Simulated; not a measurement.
# Sc20V12, BLYP: a self-consistent calculation at fixed positions

Program: an electronic-structure code (development build), plane waves with its own PAW datasets. The cell is disordered. It was generated, and needn't be a real material.

## Input

Lengths are in Å, energies in eV and positions fractional. Keys for the starting density, mixing and convergence are left out.

```yaml
crystal:
  lattice:
    - [6.853273, 1.017325, -0.052612]
    - [-0.80775, 8.480616, 0.257122]
    - [-0.023837, -0.432307, 9.817813]
  atoms:
    - { symbol: Sc, position: [0.932213, 0.106671, 0.445931] }
    - { symbol: Sc, position: [0.610871, 0.993858, 0.325233] }
    - { symbol: Sc, position: [0.457857, 0.895506, 0.085045] }
    - { symbol: Sc, position: [0.014703, 0.745568, 0.39821] }
    - { symbol: Sc, position: [0.878453, 0.745003, 0.841765] }
    - { symbol: Sc, position: [0.6334, 0.507187, 0.872728] }
    - { symbol: Sc, position: [0.655861, 0.008447, 0.623217] }
    - { symbol: Sc, position: [0.119295, 0.957465, 0.213782] }
    - { symbol: Sc, position: [0.517151, 0.723109, 0.581943] }
    - { symbol: Sc, position: [0.615934, 0.295713, 0.51134] }
    - { symbol: Sc, position: [0.314872, 0.229064, 0.340322] }
    - { symbol: Sc, position: [0.297386, 0.442124, 0.995606] }
    - { symbol: Sc, position: [0.958926, 0.547465, 0.63027] }
    - { symbol: Sc, position: [0.268255, 0.137375, 0.905825] }
    - { symbol: Sc, position: [0.294029, 0.493007, 0.49578] }
    - { symbol: Sc, position: [0.521691, 0.203926, 0.107745] }
    - { symbol: Sc, position: [0.284831, 0.952846, 0.469125] }
    - { symbol: Sc, position: [0.74674, 0.701991, 0.182167] }
    - { symbol: Sc, position: [0.44508, 0.522849, 0.243572] }
    - { symbol: Sc, position: [0.804813, 0.001345, 0.005366] }
    - { symbol: V, position: [0.618729, 0.201089, 0.835271] }
    - { symbol: V, position: [0.985281, 0.377294, 0.853519] }
    - { symbol: V, position: [0.294236, 0.576407, 0.756314] }
    - { symbol: V, position: [0.147669, 0.270709, 0.638212] }
    - { symbol: V, position: [0.949949, 0.086858, 0.772782] }
    - { symbol: V, position: [0.071723, 0.532464, 0.199354] }
    - { symbol: V, position: [0.502359, 0.800091, 0.836555] }
    - { symbol: V, position: [0.087167, 0.245448, 0.123447] }
    - { symbol: V, position: [0.184394, 0.859971, 0.71104] }
    - { symbol: V, position: [0.731735, 0.558445, 0.415945] }
    - { symbol: V, position: [0.782684, 0.366837, 0.224476] }
    - { symbol: V, position: [0.156765, 0.733696, 0.025178] }
kpoints:
  mp_grid: { grid: [3, 2, 2], shift: [0.5, 0.0, 0.5] }
magnetization:
  spin_polarized: false
scf:
  occupations: { method: fermi_dirac }
  lower_state_search: "off"
hamiltonian:
  pseudopotentials: { kind: paw }
  xc: blyp
basis:
  ecutwfc: 420
```

## Result

- Free energy: -77839.3574 eV per cell, -2432.4799 eV per atom (its zero depends on the PAW datasets)
- Energy extrapolated to zero smearing: -77838.5439 eV per cell
- Valence electrons: 376
- k-points at the start of the run: 6
- Spin: not polarised

Electrons near each atom are the smooth valence density's integral over a sphere (radii in Å: Sc 1.40, V 1.40). The spheres may overlap, only waves up to 11 Å⁻¹ are summed, and the values aren't ionic charges.

| Atom | Electrons |
|---|---|
| Sc 1 | 9.87 |
| Sc 2 | 9.89 |
| Sc 3 | 10.08 |
| Sc 4 | 9.91 |
| Sc 5 | 9.92 |
| Sc 6 | 9.90 |
| Sc 7 | 9.92 |
| Sc 8 | 9.95 |
| Sc 9 | 10.00 |
| Sc 10 | 9.83 |
| Sc 11 | 10.02 |
| Sc 12 | 10.15 |
| Sc 13 | 9.99 |
| Sc 14 | 9.95 |
| Sc 15 | 10.06 |
| Sc 16 | 10.10 |
| Sc 17 | 10.04 |
| Sc 18 | 9.90 |
| Sc 19 | 9.98 |
| Sc 20 | 9.87 |
| V 21 | 12.26 |
| V 22 | 12.27 |
| V 23 | 12.42 |
| V 24 | 12.21 |
| V 25 | 12.46 |
| V 26 | 12.42 |
| V 27 | 12.37 |
| V 28 | 12.38 |
| V 29 | 12.26 |
| V 30 | 12.49 |
| V 31 | 12.29 |
| V 32 | 12.22 |

Long-wave Fourier components of the smooth valence density, as its integral over the cell times exp(-iG·r), in electrons:

| h k l | d, Å | Re | Im |
|---|---|---|---|
| 0 0 1 | 9.825 | 11.3 | 7.40 |
| 0 1 0 | 8.511 | -8.95 | -5.34 |
| 1 0 0 | 6.918 | 7.53 | -14.3 |
| 0 1 -1 | 6.473 | 10.0 | -11.1 |
| 0 1 1 | 6.393 | -4.40 | 4.85 |
| 1 0 -1 | 5.699 | -3.75 | -8.34 |
| 1 0 1 | 5.615 | 8.63 | -3.19 |
| 1 1 0 | 5.510 | -2.01 | -0.79 |
| 1 -1 0 | 5.237 | -8.42 | 10.1 |
| 0 0 2 | 4.913 | -18.2 | 6.93 |
| 1 1 -1 | 4.849 | -8.58 | -4.93 |
| 1 1 1 | 4.764 | -2.21 | 20.2 |
| 1 -1 -1 | 4.630 | 23.8 | 15.6 |
| 1 -1 1 | 4.613 | -34.5 | 2.05 |

This state isn't known to be the ground state.
